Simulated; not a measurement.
# Cs2S4Ag6, a composed functional: a self-consistent calculation at fixed positions

Program: an electronic-structure code (development build), plane waves with its own PAW datasets. The cell matches entry 1509993 of the Crystallography Open Database, at 0.976 times its volume per atom.

## Input

Lengths are in Å, energies in eV and positions fractional. Keys for the starting density, mixing and convergence are left out.

```yaml
crystal:
  lattice:
    - [0.0, 4.290421, 0.0]
    - [8.022839, -2.14521, 0.0]
    - [3.480717, 0.0, -8.200041]
  atoms:
    - { symbol: Cs, position: [0.1356, 0.2712, 0.9572] }
    - { symbol: Cs, position: [0.8644, 0.7288, 0.0428] }
    - { symbol: S, position: [0.1924, 0.3848, 0.3167] }
    - { symbol: S, position: [0.8076, 0.6152, 0.6833] }
    - { symbol: Ag, position: [0.5954, 0.1908, 0.3527] }
    - { symbol: Ag, position: [0.4046, 0.8092, 0.6473] }
    - { symbol: Ag, position: [0.6886, 0.3772, 0.5752] }
    - { symbol: Ag, position: [0.3114, 0.6228, 0.4248] }
    - { symbol: Ag, position: [0.0564, 0.1128, 0.6028] }
    - { symbol: Ag, position: [0.9436, 0.8872, 0.3972] }
    - { symbol: S, position: [0.5215, 0.043, 0.7658] }
    - { symbol: S, position: [0.4785, 0.957, 0.2342] }
kpoints:
  mp_grid: { grid: [5, 3, 3], shift: [0.0, 0.5, 0.0] }
magnetization:
  spin_polarized: false
scf:
  occupations: { method: fermi_dirac }
  lower_state_search: "off"
hamiltonian:
  pseudopotentials: { kind: paw }
  xc: { exchange: { rpw86: 0.15, pbe: 0.85 }, correlation: lda }
basis:
  ecutwfc: 420
```

## Result

- Free energy: -61077.0175 eV per cell, -5089.7515 eV per atom (its zero depends on the PAW datasets)
- Energy extrapolated to zero smearing: -61077.0156 eV per cell
- Valence electrons: 156
- k-points at the start of the run: 23
- Spin: not polarised

Electrons near each atom are the smooth valence density's integral over a sphere (radii in Å: Cs 1.40, S 1.32, Ag 1.40). The spheres may overlap, only waves up to 11 Å⁻¹ are summed, and the values aren't ionic charges.

| Atom | Electrons |
|---|---|
| Cs 1 | 6.72 |
| Cs 2 | 6.72 |
| S 3 | 5.37 |
| S 4 | 5.37 |
| Ag 5 | 18.11 |
| Ag 6 | 18.11 |
| Ag 7 | 18.12 |
| Ag 8 | 18.12 |
| Ag 9 | 18.13 |
| Ag 10 | 18.13 |
| S 11 | 5.42 |
| S 12 | 5.42 |

Long-wave Fourier components of the smooth valence density, as its integral over the cell times exp(-iG·r), in electrons:

| h k l | d, Å | Re | Im |
|---|---|---|---|
| 0 0 1 | 8.200 | -70.6 | 0.00 |
| 0 1 0 | 7.385 | 14.7 | 0.00 |
| 0 1 1 | 7.018 | -5.14 | 0.00 |
| 0 1 -1 | 4.657 | -2.49 | 0.00 |
| 0 1 2 | 4.385 | -13.8 | 0.00 |
| 1 0 0 | 4.120 | -6.71 | 0.00 |
| 1 -1 0 | 4.120 | -6.71 | 0.00 |
| 0 0 2 | 4.100 | 12.6 | 0.00 |
| 0 2 1 | 4.003 | -1.21 | 0.00 |
| 1 0 1 | 3.854 | 7.59 | 0.00 |
| 1 -1 -1 | 3.854 | 7.59 | 0.00 |
| 0 2 0 | 3.692 | -17.0 | 0.00 |
| 1 -1 1 | 3.530 | 4.15 | 0.00 |
| 1 0 -1 | 3.530 | 4.15 | 0.00 |

This state isn't known to be the ground state.
